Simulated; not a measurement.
# Mn4O4S8Br4, PBE +U: a self-consistent calculation at fixed positions

Program: an electronic-structure code (development build), plane waves with its own PAW datasets. The cell is a known structure type with other elements put in, at an estimated volume. It was generated, and needn't be a real material.

## Input

Lengths are in Å, energies in eV and positions fractional. Keys for the starting density, mixing and convergence are left out.

```yaml
crystal:
  lattice:
    - [0.1564682, 3.60199512, -8.9641029]
    - [5.92506584, -1.80099756, 0.0]
    - [-0.1564682, 3.60199512, 8.9641029]
  atoms:
    - { symbol: Mn, position: [0.25, 0.0, 0.75], spin: 4.5 }
    - { symbol: Mn, position: [0.75, 0.0, 0.25], spin: 4.5 }
    - { symbol: O, position: [0.0502, 0.582, 0.2408] }
    - { symbol: O, position: [0.5502, 0.582, 0.7408] }
    - { symbol: O, position: [0.4498, 0.418, 0.2592] }
    - { symbol: O, position: [0.9498, 0.418, 0.7592] }
    - { symbol: S, position: [0.3405, 0.848, 0.5835] }
    - { symbol: S, position: [0.8405, 0.848, 0.0835] }
    - { symbol: S, position: [0.1595, 0.152, 0.9165] }
    - { symbol: S, position: [0.6595, 0.152, 0.4165] }
    - { symbol: Br, position: [0.39795, 0.732, 0.96805] }
    - { symbol: Br, position: [0.89795, 0.732, 0.46805] }
    - { symbol: Br, position: [0.10205, 0.268, 0.53195] }
    - { symbol: Br, position: [0.60205, 0.268, 0.03195] }
    - { symbol: S, position: [0.20442, 0.72, 0.15558] }
    - { symbol: S, position: [0.70442, 0.72, 0.65558] }
    - { symbol: S, position: [0.29558, 0.28, 0.34442] }
    - { symbol: S, position: [0.79558, 0.28, 0.84442] }
    - { symbol: Mn, position: [0.0, 0.0, 0.0], spin: -4.5 }
    - { symbol: Mn, position: [0.5, 0.0, 0.5], spin: -4.5 }
kpoints:
  mp_grid: { grid: [3, 3, 3], shift: [0.0, 0.0, 0.5] }
magnetization:
  spin_polarized: true
scf:
  occupations: { method: cold, width: 0.2105 }
hamiltonian:
  pseudopotentials: { kind: paw }
  xc: pbe
  hubbard:
    projectors: all-electron-ortho-atomic
    sites: [{ species: Mn, l: d, u_eff: 3.08 }]
basis:
  ecutwfc: 420
```

## Result

- Free energy: -36194.0087 eV per cell, -1809.7004 eV per atom (its zero depends on the PAW datasets)
- Energy extrapolated to zero smearing: -36194.0183 eV per cell
- Valence electrons: 160
- k-points at the start of the run: 14
- Spin: collinear
- Total spin moment of the cell: about -8.2 μB

Electrons near each atom are the smooth valence density's integral over a sphere (radii in Å: Mn 1.40, O 0.95, S 1.32, Br 1.40). The spheres may overlap, only waves up to 11 Å⁻¹ are summed, and the values aren't ionic charges. The spin moments are the program's own, from other spheres that don't overlap.

| Atom | Electrons | Spin moment, μB |
|---|---|---|
| Mn 1 | 14.28 | -4.00 |
| Mn 2 | 14.28 | -4.00 |
| O 3 | 5.22 | 0.85 |
| O 4 | 5.22 | 0.85 |
| O 5 | 5.22 | 0.85 |
| O 6 | 5.22 | 0.85 |
| S 7 | 5.06 | 0.53 |
| S 8 | 5.06 | 0.53 |
| S 9 | 5.06 | 0.53 |
| S 10 | 5.06 | 0.53 |
| Br 11 | 6.11 | 0.07 |
| Br 12 | 6.11 | 0.07 |
| Br 13 | 6.11 | 0.07 |
| Br 14 | 6.11 | 0.07 |
| S 15 | 4.98 | 0.21 |
| S 16 | 4.98 | 0.21 |
| S 17 | 4.98 | 0.21 |
| S 18 | 4.98 | 0.21 |
| Mn 19 | 14.34 | -3.55 |
| Mn 20 | 14.34 | -3.55 |

Long-wave Fourier components of the smooth valence density, as its integral over the cell times exp(-iG·r), in electrons:

| h k l | d, Å | Re | Im |
|---|---|---|---|
| 1 0 -1 | 8.964 | 7.23 | 0.00 |
| 0 1 0 | 5.924 | 38.9 | 0.00 |
| 1 1 -1 | 4.982 | -17.6 | 0.00 |
| 1 -1 -1 | 4.903 | 3.02 | 0.00 |
| 2 0 -2 | 4.482 | 42.9 | 0.00 |
| 2 1 -2 | 3.605 | 35.6 | 0.00 |
| 2 -1 -2 | 3.545 | 58.0 | 0.00 |
| 1 0 1 | 3.446 | 33.3 | 0.00 |
| 1 -1 1 | 3.446 | 33.3 | 0.00 |
| 0 1 -2 | 3.222 | 4.19 | 0.00 |
| 2 0 0 | 3.222 | 4.19 | 0.00 |
| 0 0 2 | 3.211 | -4.61 | 0.00 |
| 2 -1 0 | 3.211 | -4.61 | 0.00 |
| 3 0 -3 | 2.988 | -13.4 | 0.00 |

This state isn't known to be the ground state.
